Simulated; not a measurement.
# CsHgCl3, PBE: a self-consistent calculation at fixed positions

Program: an electronic-structure code (development build), plane waves with its own PAW datasets. The cell is a known structure type with other elements put in, at an estimated volume. It was generated, and needn't be a real material.

## Input

Lengths are in Å, energies in eV and positions fractional. Keys for the starting density, mixing and convergence are left out.

```yaml
crystal:
  lattice:
    - [5.551656, 0.0, 0.0]
    - [0.0, 5.551656, 0.0]
    - [0.0, 0.0, 5.551656]
  atoms:
    - { symbol: Cs, position: [0.0, 0.0, 0.0] }
    - { symbol: Hg, position: [0.5, 0.5, 0.5] }
    - { symbol: Cl, position: [0.0, 0.5, 0.5] }
    - { symbol: Cl, position: [0.5, 0.0, 0.5] }
    - { symbol: Cl, position: [0.5, 0.5, 0.0] }
kpoints:
  mp_grid: { grid: [3, 3, 3], shift: [0.0, 0.0, 0.0] }
magnetization:
  spin_polarized: false
scf:
  occupations: { method: fermi_dirac }
  lower_state_search: "off"
hamiltonian:
  pseudopotentials: { kind: paw }
  xc: pbe
basis:
  ecutwfc: 420
```

## Result

- Free energy: -22728.5257 eV per cell, -4545.7051 eV per atom (its zero depends on the PAW datasets)
- Energy extrapolated to zero smearing: -22728.5086 eV per cell
- Valence electrons: 50
- k-points at the start of the run: 4
- Spin: not polarised

Electrons near each atom are the smooth valence density's integral over a sphere (radii in Å: Cs 1.40, Hg 1.40, Cl 1.28). The spheres may overlap, only waves up to 11 Å⁻¹ are summed, and the values aren't ionic charges.

| Atom | Electrons |
|---|---|
| Cs 1 | 6.67 |
| Hg 2 | 18.32 |
| Cl 3 | 6.14 |
| Cl 4 | 6.14 |
| Cl 5 | 6.14 |

Long-wave Fourier components of the smooth valence density, as its integral over the cell times exp(-iG·r), in electrons:

| h k l | d, Å | Re | Im |
|---|---|---|---|
| 0 0 1 | 5.552 | -16.6 | 0.00 |
| 0 1 0 | 5.552 | -16.6 | 0.00 |
| 1 0 0 | 5.552 | -16.6 | 0.00 |
| 0 1 1 | 3.926 | 14.6 | 0.00 |
| 0 1 -1 | 3.926 | 14.6 | 0.00 |
| 1 0 1 | 3.926 | 14.6 | 0.00 |
| 1 0 -1 | 3.926 | 14.6 | 0.00 |
| 1 1 0 | 3.926 | 14.6 | 0.00 |
| 1 -1 0 | 3.926 | 14.6 | 0.00 |
| 1 1 1 | 3.205 | 1.80 | 0.00 |
| 1 1 -1 | 3.205 | 1.80 | 0.00 |
| 1 -1 1 | 3.205 | 1.80 | 0.00 |
| 1 -1 -1 | 3.205 | 1.80 | 0.00 |
| 0 0 2 | 2.776 | 23.5 | 0.00 |

This state isn't known to be the ground state.
